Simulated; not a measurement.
# AgNMn3, r2SCAN with spin-orbit coupling: a self-consistent calculation at fixed positions

Program: an electronic-structure code (development build), plane waves with its own PAW datasets. The cell is strained, with displaced atoms. It was generated, and needn't be a real material.

## Input

Lengths are in Å, energies in eV and positions fractional. Keys for the starting density, mixing and convergence are left out.

```yaml
crystal:
  lattice:
    - [4.122297, 0.011808, 0.081003]
    - [0.011808, 4.06581, -0.04664]
    - [0.081003, -0.04664, 4.158118]
  atoms:
    - { symbol: Ag, position: [0.002357, 0.021314, 0.002629] }
    - { symbol: "N", position: [0.502663, 0.499658, 0.523797] }
    - { symbol: Mn, position: [0.009984, 0.483532, 0.502212], spin: 4.5, spin_axis: [0.01948, -0.01121, 0.99975] }
    - { symbol: Mn, position: [0.508602, 0.983434, 0.498097], spin: -4.5, spin_axis: [0.01948, -0.01121, 0.99975] }
    - { symbol: Mn, position: [0.501179, 0.515121, 0.979455], spin: 4.5, spin_axis: [0.01948, -0.01121, 0.99975] }
kpoints:
  mp_grid: { grid: [5, 5, 4], shift: [0.5, 0.0, 0.5] }
magnetization:
  noncollinear: true
  spin_orbit: true
scf:
  occupations: { method: fermi_dirac }
hamiltonian:
  pseudopotentials: { kind: paw_fr }
  xc: r2scan
basis:
  ecutwfc: 500
```

## Result

- Free energy: -19691.0073 eV per cell, -3938.2015 eV per atom (its zero depends on the PAW datasets)
- Energy extrapolated to zero smearing: -19690.9702 eV per cell
- Valence electrons: 69
- k-points at the start of the run: 100
- Spin: spinor wavefunctions
- Total spin moment of the cell: about (0.1, 0.0, 3.8) μB

Electrons near each atom are the smooth valence density's integral over a sphere (radii in Å: Ag 1.40, N 1.02, Mn 1.40). The spheres may overlap, only waves up to 11 Å⁻¹ are summed, and the values aren't ionic charges. The spin moments are the program's own, under a smooth weight round each atom that overlaps its neighbours', so an atom can show some of a neighbour's spin and they needn't add up to the total.

| Atom | Electrons | Spin moment (x, y, z), μB |
|---|---|---|
| Ag 1 | 18.20 | 0.00, 0.00, 0.02 |
| N 2 | 5.07 | 0.00, 0.00, 0.20 |
| Mn 3 | 14.38 | 0.07, -0.04, 3.60 |
| Mn 4 | 14.44 | -0.07, 0.04, -3.58 |
| Mn 5 | 14.47 | 0.07, -0.04, 3.55 |

Long-wave Fourier components of the smooth valence density, as the integral over the cell of the density times exp(-iG·r), in electrons:

| h k l | d, Å | Re | Im |
|---|---|---|---|
| 0 0 1 | 4.155 | -1.02 | 1.96 |
| 1 0 0 | 4.120 | -0.98 | -0.17 |
| 0 1 0 | 4.065 | -1.06 | -0.87 |
| 1 0 1 | 2.985 | 5.69 | -1.88 |
| 0 1 -1 | 2.939 | 5.66 | 1.60 |
| 1 1 0 | 2.903 | 5.32 | -3.85 |
| 1 -1 0 | 2.884 | 5.59 | 5.56 |
| 0 1 1 | 2.873 | 5.28 | -2.97 |
| 1 0 -1 | 2.870 | 5.47 | 1.69 |
| 1 -1 1 | 2.419 | 33.9 | 0.57 |
| 1 1 1 | 2.392 | 33.9 | -0.21 |
| 1 1 -1 | 2.367 | 33.4 | -2.92 |
| 1 -1 -1 | 2.322 | 32.8 | -2.13 |
| 0 0 2 | 2.078 | 34.1 | 1.03 |

This state isn't known to be the ground state.
